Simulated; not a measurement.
# Mg4Pb4Sr4, a composed functional: a self-consistent calculation at fixed positions

Program: an electronic-structure code (development build), plane waves with its own PAW datasets. The cell is a known structure type with other elements put in, at an estimated volume. It was generated, and needn't be a real material.

## Input

Lengths are in Å, energies in eV and positions fractional. Keys for the starting density, mixing and convergence are left out.

```yaml
crystal:
  lattice:
    - [8.388111, 0.0, 0.0]
    - [0.0, 5.045172, 0.0]
    - [0.0, 0.0, 8.972613]
  atoms:
    - { symbol: Mg, position: [0.644, 0.25, 0.066] }
    - { symbol: Mg, position: [0.856, 0.75, 0.566] }
    - { symbol: Mg, position: [0.144, 0.25, 0.434] }
    - { symbol: Mg, position: [0.356, 0.75, 0.934] }
    - { symbol: Pb, position: [0.278, 0.25, 0.108] }
    - { symbol: Pb, position: [0.222, 0.75, 0.608] }
    - { symbol: Pb, position: [0.778, 0.25, 0.392] }
    - { symbol: Pb, position: [0.722, 0.75, 0.892] }
    - { symbol: Sr, position: [0.511, 0.25, 0.688] }
    - { symbol: Sr, position: [0.989, 0.75, 0.188] }
    - { symbol: Sr, position: [0.011, 0.25, 0.812] }
    - { symbol: Sr, position: [0.489, 0.75, 0.312] }
kpoints:
  mp_grid: { grid: [2, 4, 2], shift: [0.5, 0.0, 0.5] }
magnetization:
  spin_polarized: false
scf:
  occupations: { method: fermi_dirac, width: 0.0183 }
  lower_state_search: "off"
hamiltonian:
  pseudopotentials: { kind: paw }
  xc: { exchange: { rpbe: 0.41, slater: 0.59 }, correlation: pbesol }
basis:
  ecutwfc: 420
```

## Result

- Free energy: -68281.0474 eV per cell, -5690.0873 eV per atom (its zero depends on the PAW datasets)
- Energy extrapolated to zero smearing: -68281.0473 eV per cell
- Valence electrons: 136
- k-points at the start of the run: 3
- Spin: not polarised

Electrons near each atom are the smooth valence density's integral over a sphere (radii in Å: Mg 1.40, Pb 1.40, Sr 1.40). The spheres may overlap, only waves up to 11 Å⁻¹ are summed, and the values aren't ionic charges.

| Atom | Electrons |
|---|---|
| Mg 1 | 8.82 |
| Mg 2 | 8.82 |
| Mg 3 | 8.82 |
| Mg 4 | 8.82 |
| Pb 5 | 12.16 |
| Pb 6 | 12.16 |
| Pb 7 | 12.16 |
| Pb 8 | 12.16 |
| Sr 9 | 7.99 |
| Sr 10 | 7.99 |
| Sr 11 | 7.99 |
| Sr 12 | 7.99 |

Long-wave Fourier components of the smooth valence density, as its integral over the cell times exp(-iG·r), in electrons:

| h k l | d, Å | Re | Im |
|---|---|---|---|
| 1 0 1 | 6.128 | -14.7 | 0.00 |
| 1 0 -1 | 6.128 | -14.7 | 0.00 |
| 0 0 2 | 4.486 | 12.2 | 0.00 |
| 0 1 1 | 4.398 | -14.9 | 0.00 |
| 0 1 -1 | 4.398 | 14.9 | 0.00 |
| 2 0 0 | 4.194 | -20.1 | 0.00 |
| 1 0 2 | 3.956 | -17.5 | 0.00 |
| 1 0 -2 | 3.956 | 17.5 | 0.00 |
| 1 1 1 | 3.895 | -7.19 | 0.00 |
| 1 1 -1 | 3.895 | -7.19 | 0.00 |
| 1 -1 1 | 3.895 | 7.19 | 0.00 |
| 1 -1 -1 | 3.895 | 7.19 | 0.00 |
| 2 0 1 | 3.800 | -1.06 | 0.00 |
| 2 0 -1 | 3.800 | 1.06 | 0.00 |

This state isn't known to be the ground state.
